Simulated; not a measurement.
# Ba3Bi3Na3C, PBEsol with spin-orbit coupling: a self-consistent calculation at fixed positions

Program: an electronic-structure code (development build), plane waves with its own PAW datasets. The cell is a crystal's, with a point defect. It was generated, and needn't be a real material.

## Input

Lengths are in Å, energies in eV and positions fractional. Keys for the starting density, mixing and convergence are left out.

```yaml
crystal:
  lattice:
    - [4.197879, 7.257454, -0.000875]
    - [-4.190315, 7.253087, -0.010207]
    - [0.00553, -0.003792, 4.977787]
  atoms:
    - { symbol: Ba, position: [0.400451, 0.576083, 0.028335] }
    - { symbol: Ba, position: [0.576151, 0.965479, 0.988374] }
    - { symbol: Ba, position: [0.993785, 0.408337, 0.016242] }
    - { symbol: Bi, position: [0.016839, 0.007558, 0.043981] }
    - { symbol: Na, position: [0.239148, 0.025856, 0.481253] }
    - { symbol: Na, position: [0.018973, 0.768219, 0.512934] }
    - { symbol: Na, position: [0.723371, 0.240254, 0.547516] }
    - { symbol: Bi, position: [0.646152, 0.688225, 0.495676] }
    - { symbol: Bi, position: [0.309166, 0.357881, 0.483411] }
    - { symbol: C, position: [0.723645, 0.281241, 0.080131] }
kpoints:
  mp_grid: { grid: [3, 3, 4], shift: [0.5, 0.0, 0.0] }
magnetization:
  noncollinear: true
  spin_orbit: true
scf:
  occupations: { method: fermi_dirac }
hamiltonian:
  pseudopotentials: { kind: paw_fr }
  xc: pbesol
total_charge: -1
basis:
  ecutwfc: 420
```

## Result

- Free energy: -59118.7958 eV per cell, -5911.8796 eV per atom (its zero depends on the PAW datasets)
- Energy extrapolated to zero smearing: -59118.7126 eV per cell
- Valence electrons: 107
- k-points at the start of the run: 19
- Spin: spinor wavefunctions, with every site's spin moment under 0.01 μB

Electrons near each atom are the smooth valence density's integral over a sphere (radii in Å: Ba 1.40, Bi 1.40, Na 1.40, C 1.06). The spheres may overlap, only waves up to 11 Å⁻¹ are summed, and the values aren't ionic charges.

| Atom | Electrons |
|---|---|
| Ba 1 | 7.47 |
| Ba 2 | 7.42 |
| Ba 3 | 7.44 |
| Bi 4 | 13.08 |
| Na 5 | 8.40 |
| Na 6 | 8.35 |
| Na 7 | 8.41 |
| Bi 8 | 13.09 |
| Bi 9 | 13.10 |
| C 10 | 3.37 |

Long-wave Fourier components of the smooth valence density, as its integral over the cell times exp(-iG·r), in electrons:

| h k l | d, Å | Re | Im |
|---|---|---|---|
| 1 0 0 | 7.265 | 1.37 | -1.27 |
| 0 1 0 | 7.259 | 2.66 | -2.78 |
| 1 1 0 | 7.255 | 6.43 | -1.77 |
| 0 0 1 | 4.978 | -13.0 | -5.76 |
| 1 -1 0 | 4.194 | 15.9 | -0.20 |
| 2 1 0 | 4.192 | 19.1 | 6.51 |
| 1 2 0 | 4.188 | 15.5 | -13.1 |
| 0 1 -1 | 4.110 | 8.24 | -2.49 |
| 1 0 1 | 4.109 | 6.15 | 1.92 |
| 1 1 -1 | 4.107 | 13.1 | -1.84 |
| 1 0 -1 | 4.104 | 12.7 | 5.85 |
| 1 1 1 | 4.102 | 9.15 | -6.19 |
| 0 1 1 | 4.100 | 6.80 | -3.96 |
| 2 0 0 | 3.633 | -1.15 | -10.0 |

This state isn't known to be the ground state.
